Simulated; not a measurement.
# CuCrS2, r2SCAN: a self-consistent calculation at fixed positions

Program: an electronic-structure code (development build), plane waves with its own PAW datasets. The cell matches entry 9012113 of the Crystallography Open Database, at 1.042 times its volume per atom.

## Input

Lengths are in Å, energies in eV and positions fractional. Keys for the starting density, mixing and convergence are left out.

```yaml
crystal:
  lattice:
    - [1.76440002, 1.018681, 6.31754748]
    - [-1.76440002, 1.018681, 6.31754748]
    - [0.0, -2.03735187, 6.31754748]
  atoms:
    - { symbol: Cu, position: [0.1481, 0.1481, 0.1481] }
    - { symbol: Cr, position: [0.0, 0.0, 0.0] }
    - { symbol: S, position: [0.2657, 0.2657, 0.2657] }
    - { symbol: S, position: [0.7425, 0.7425, 0.7425] }
kpoints:
  mp_grid: { grid: [6, 6, 6], shift: [0.5, 0.5, 0.5] }
magnetization:
  spin_polarized: false
scf:
  occupations: { method: methfessel_paxton, width: 0.0486 }
  lower_state_search: "off"
hamiltonian:
  pseudopotentials: { kind: paw }
  xc: r2scan
basis:
  ecutwfc: 500
```

## Result

- Free energy: -11826.5172 eV per cell, -2956.6293 eV per atom (its zero depends on the PAW datasets)
- Energy extrapolated to zero smearing: -11826.5167 eV per cell
- Valence electrons: 45
- k-points at the start of the run: 28
- Spin: not polarised

Electrons near each atom are the smooth valence density's integral over a sphere (radii in Å: Cu 1.40, Cr 1.40, S 1.32). The spheres may overlap, only waves up to 11 Å⁻¹ are summed, and the values aren't ionic charges.

| Atom | Electrons |
|---|---|
| Cu 1 | 18.52 |
| Cr 2 | 13.32 |
| S 3 | 5.46 |
| S 4 | 5.47 |

Long-wave Fourier components of the smooth valence density, as its integral over the cell times exp(-iG·r), in electrons:

| h k l | d, Å | Re | Im |
|---|---|---|---|
| 1 1 1 | 6.317 | -1.94 | -6.20 |
| 2 2 2 | 3.159 | 15.9 | 10.4 |
| 0 0 1 | 3.017 | 17.7 | -11.7 |
| 0 1 0 | 3.017 | 17.7 | -11.7 |
| 1 0 0 | 3.017 | 17.7 | -11.7 |
| 0 1 1 | 2.909 | 0.15 | -13.5 |
| 1 0 1 | 2.909 | 0.15 | -13.5 |
| 1 1 0 | 2.909 | 0.15 | -13.5 |
| 1 1 2 | 2.568 | 0.62 | 7.03 |
| 1 2 1 | 2.568 | 0.62 | 7.03 |
| 2 1 1 | 2.568 | 0.62 | 7.03 |
| 1 2 2 | 2.379 | 5.94 | 13.0 |
| 2 1 2 | 2.379 | 5.94 | 13.0 |
| 2 2 1 | 2.379 | 5.94 | 13.0 |

This state isn't known to be the ground state.
